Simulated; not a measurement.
# Pt6Mg4, BLYP: a self-consistent calculation at fixed positions

Program: an electronic-structure code (development build), plane waves with its own PAW datasets. The cell is a slab in vacuum. It was generated, and needn't be a real material.

## Input

Lengths are in Å, energies in eV and positions fractional. Keys for the starting density, mixing and convergence are left out.

```yaml
crystal:
  lattice:
    - [6.372041, 0.0, 0.0]
    - [-0.279248, 7.534107, 0.0]
    - [0.0, 0.0, 20.12684426]
  atoms:
    - { symbol: Pt, position: [0.138734, 0.901776, 0.52822276] }
    - { symbol: Pt, position: [0.587713, 0.434639, 0.48454925] }
    - { symbol: Pt, position: [0.701657, 0.045275, 0.55549922] }
    - { symbol: Pt, position: [0.501442, 0.811029, 0.43777337] }
    - { symbol: Pt, position: [0.110885, 0.276464, 0.47852468] }
    - { symbol: Pt, position: [0.998684, 0.655747, 0.42232155] }
    - { symbol: Mg, position: [0.822941, 0.846457, 0.48980735] }
    - { symbol: Mg, position: [0.320751, 0.049931, 0.45617098] }
    - { symbol: Mg, position: [0.304746, 0.549403, 0.45764602] }
    - { symbol: Mg, position: [0.960059, 0.269721, 0.57767845] }
kpoints:
  mp_grid: { grid: [3, 3, 1], shift: [0.5, 0.0, 0.0] }
magnetization:
  spin_polarized: false
scf:
  occupations: { method: fermi_dirac }
  lower_state_search: "off"
hamiltonian:
  pseudopotentials: { kind: paw }
  xc: blyp
efield:
  axis: 3
  dipole_correction: true
basis:
  ecutwfc: 420
```

## Result

- Free energy: -82994.2330 eV per cell, -8299.4233 eV per atom (its zero depends on the PAW datasets)
- Energy extrapolated to zero smearing: -82994.1510 eV per cell
- Valence electrons: 148
- k-points at the start of the run: 5
- Spin: not polarised

Electrons near each atom are the smooth valence density's integral over a sphere (radii in Å: Pt 1.40, Mg 1.40). The spheres may overlap, only waves up to 11 Å⁻¹ are summed, and the values aren't ionic charges.

| Atom | Electrons |
|---|---|
| Pt 1 | 17.06 |
| Pt 2 | 16.85 |
| Pt 3 | 16.96 |
| Pt 4 | 17.11 |
| Pt 5 | 17.09 |
| Pt 6 | 16.92 |
| Mg 7 | 10.45 |
| Mg 8 | 10.17 |
| Mg 9 | 10.37 |
| Mg 10 | 9.37 |

Long-wave Fourier components of the smooth valence density, as its integral over the cell times exp(-iG·r), in electrons:

| h k l | d, Å | Re | Im |
|---|---|---|---|
| 0 0 1 | 20.127 | -139 | -11.4 |
| 0 0 2 | 10.063 | 116 | 20.4 |
| 0 1 0 | 7.534 | 12.6 | 9.63 |
| 0 1 1 | 7.056 | 1.75 | 2.61 |
| 0 1 -1 | 7.056 | -25.9 | -18.8 |
| 0 0 3 | 6.709 | -83.1 | -25.7 |
| 1 0 0 | 6.368 | 9.69 | -4.77 |
| 1 0 1 | 6.071 | -16.7 | 9.09 |
| 1 0 -1 | 6.071 | 0.03 | 1.20 |
| 0 1 2 | 6.031 | -13.0 | -15.4 |
| 0 1 -2 | 6.031 | 34.1 | 23.3 |
| 1 0 2 | 5.381 | 20.0 | -13.8 |
| 1 0 -2 | 5.381 | -10.4 | 1.63 |
| 0 0 4 | 5.032 | 48.7 | 27.0 |

This state isn't known to be the ground state.
